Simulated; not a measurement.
# Si2LuPt2, PBE: a self-consistent calculation at fixed positions

Program: an electronic-structure code (development build), plane waves with its own PAW datasets. The cell is strained, with displaced atoms. It was generated, and needn't be a real material.

## Input

Lengths are in Å, energies in eV and positions fractional. Keys for the starting density, mixing and convergence are left out.

```yaml
crystal:
  lattice:
    - [-0.006616, 4.153389, 0.013725]
    - [4.185948, -0.006616, -0.004663]
    - [2.095324, 2.056732, -5.075438]
  atoms:
    - { symbol: Si, position: [0.359242, 0.42084, 0.264878] }
    - { symbol: Si, position: [0.650014, 0.676258, 0.711944] }
    - { symbol: Lu, position: [0.967957, 0.949629, 0.013516] }
    - { symbol: Pt, position: [0.746869, 0.263269, 0.472193] }
    - { symbol: Pt, position: [0.251536, 0.796179, 0.4621] }
kpoints:
  mp_grid: { grid: [5, 5, 4], shift: [0.5, 0.5, 0.5] }
magnetization:
  spin_polarized: false
scf:
  occupations: { method: fermi_dirac }
  lower_state_search: "off"
hamiltonian:
  pseudopotentials: { kind: paw }
  xc: pbe
basis:
  ecutwfc: 420
```

## Result

- Free energy: -41053.6517 eV per cell, -8210.7303 eV per atom (its zero depends on the PAW datasets)
- Energy extrapolated to zero smearing: -41053.6125 eV per cell
- Valence electrons: 69
- k-points at the start of the run: 50
- Spin: not polarised

Electrons near each atom are the smooth valence density's integral over a sphere (radii in Å: Si 1.40, Lu 1.40, Pt 1.40). The spheres may overlap, only waves up to 11 Å⁻¹ are summed, and the values aren't ionic charges.

| Atom | Electrons |
|---|---|
| Si 1 | 4.17 |
| Si 2 | 3.77 |
| Lu 3 | 22.78 |
| Pt 4 | 17.38 |
| Pt 5 | 17.41 |

Long-wave Fourier components of the smooth valence density, as its integral over the cell times exp(-iG·r), in electrons:

| h k l | d, Å | Re | Im |
|---|---|---|---|
| 0 0 1 | 5.080 | -8.74 | -8.03 |
| 0 1 1 | 3.873 | 14.9 | 4.98 |
| 0 1 0 | 3.867 | 18.7 | 6.39 |
| 1 0 0 | 3.853 | 16.4 | 3.96 |
| 1 0 1 | 3.836 | 16.3 | 2.05 |
| 1 -1 0 | 2.953 | -2.21 | -5.46 |
| 1 1 1 | 2.944 | -4.04 | 6.00 |
| 0 1 2 | 2.636 | 17.5 | 2.26 |
| 1 0 -1 | 2.633 | 17.2 | 4.17 |
| 0 1 -1 | 2.630 | 13.2 | 6.75 |
| 1 0 2 | 2.616 | 17.6 | 0.97 |
| 1 -1 -1 | 2.560 | 33.4 | -0.82 |
| 1 1 0 | 2.550 | 31.0 | 4.48 |
| 1 -1 1 | 2.546 | 31.7 | 3.90 |

This state isn't known to be the ground state.
